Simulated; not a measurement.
# Sb2Na2Ti2O, PBE +U: a self-consistent calculation at fixed positions

Program: an electronic-structure code (development build), plane waves with its own PAW datasets. The cell is strained, with displaced atoms. It was generated, and needn't be a real material.

## Input

Lengths are in Å, energies in eV and positions fractional. Keys for the starting density, mixing and convergence are left out.

```yaml
crystal:
  lattice:
    - [-0.021927, 4.274233, 0.201214]
    - [4.273975, -0.021927, -0.004552]
    - [2.1351, 1.724996, -7.994599]
  atoms:
    - { symbol: Sb, position: [0.115607, 0.118612, 0.766707] }
    - { symbol: Sb, position: [0.856636, 0.877694, 0.235344] }
    - { symbol: Na, position: [0.333995, 0.327022, 0.350357] }
    - { symbol: Na, position: [0.679305, 0.704046, 0.632586] }
    - { symbol: Ti, position: [0.504607, 0.005883, 0.991349], spin: 1.0 }
    - { symbol: Ti, position: [0.998835, 0.503154, 0.016522], spin: -1.0 }
    - { symbol: O, position: [0.476782, 0.547798, 0.998174] }
kpoints:
  mp_grid: { grid: [4, 4, 3], shift: [0.0, 0.0, 0.5] }
magnetization:
  spin_polarized: true
scf:
  occupations: { method: fermi_dirac }
hamiltonian:
  pseudopotentials: { kind: paw }
  xc: pbe
  hubbard:
    projectors: all-electron-ortho-atomic
    sites: [{ species: Ti, l: d, u_eff: 6.55 }]
total_charge: -1
basis:
  ecutwfc: 420
```

## Result

- Free energy: -21495.0566 eV per cell, -3070.7224 eV per atom (its zero depends on the PAW datasets)
- Energy extrapolated to zero smearing: -21495.0536 eV per cell
- Valence electrons: 79
- k-points at the start of the run: 26
- Spin: collinear
- Total spin moment of the cell: about -1.0 μB

Electrons near each atom are the smooth valence density's integral over a sphere (radii in Å: Sb 1.40, Na 1.40, Ti 1.40, O 0.95). The spheres may overlap, only waves up to 11 Å⁻¹ are summed, and the values aren't ionic charges. The spin moments are the program's own, from other spheres that don't overlap.

| Atom | Electrons | Spin moment, μB |
|---|---|---|
| Sb 1 | 13.46 | -0.02 |
| Sb 2 | 13.49 | -0.02 |
| Na 3 | 8.32 | 0.00 |
| Na 4 | 8.31 | -0.01 |
| Ti 5 | 11.05 | 0.73 |
| Ti 6 | 11.08 | -1.24 |
| O 7 | 5.80 | -0.03 |

Long-wave Fourier components of the smooth valence density, as its integral over the cell times exp(-iG·r), in electrons:

| h k l | d, Å | Re | Im |
|---|---|---|---|
| 0 0 1 | 8.065 | 19.7 | -1.07 |
| 1 0 0 | 4.219 | 3.58 | 1.22 |
| 0 1 1 | 4.133 | 4.89 | 3.15 |
| 0 1 0 | 4.130 | 5.75 | 2.16 |
| 0 0 2 | 4.033 | -2.23 | -0.79 |
| 1 0 1 | 4.023 | 6.69 | -0.54 |
| 1 0 -1 | 3.507 | -4.27 | -1.64 |
| 0 1 2 | 3.348 | -2.19 | 3.84 |
| 0 1 -1 | 3.343 | -3.49 | -2.08 |
| 1 0 2 | 3.192 | -1.46 | -2.83 |
| 1 -1 0 | 3.032 | 20.6 | 3.86 |
| 1 1 1 | 3.002 | 20.9 | 0.79 |
| 1 -1 -1 | 2.906 | -16.6 | 1.35 |
| 1 1 0 | 2.877 | -18.1 | 1.03 |

This state isn't known to be the ground state.
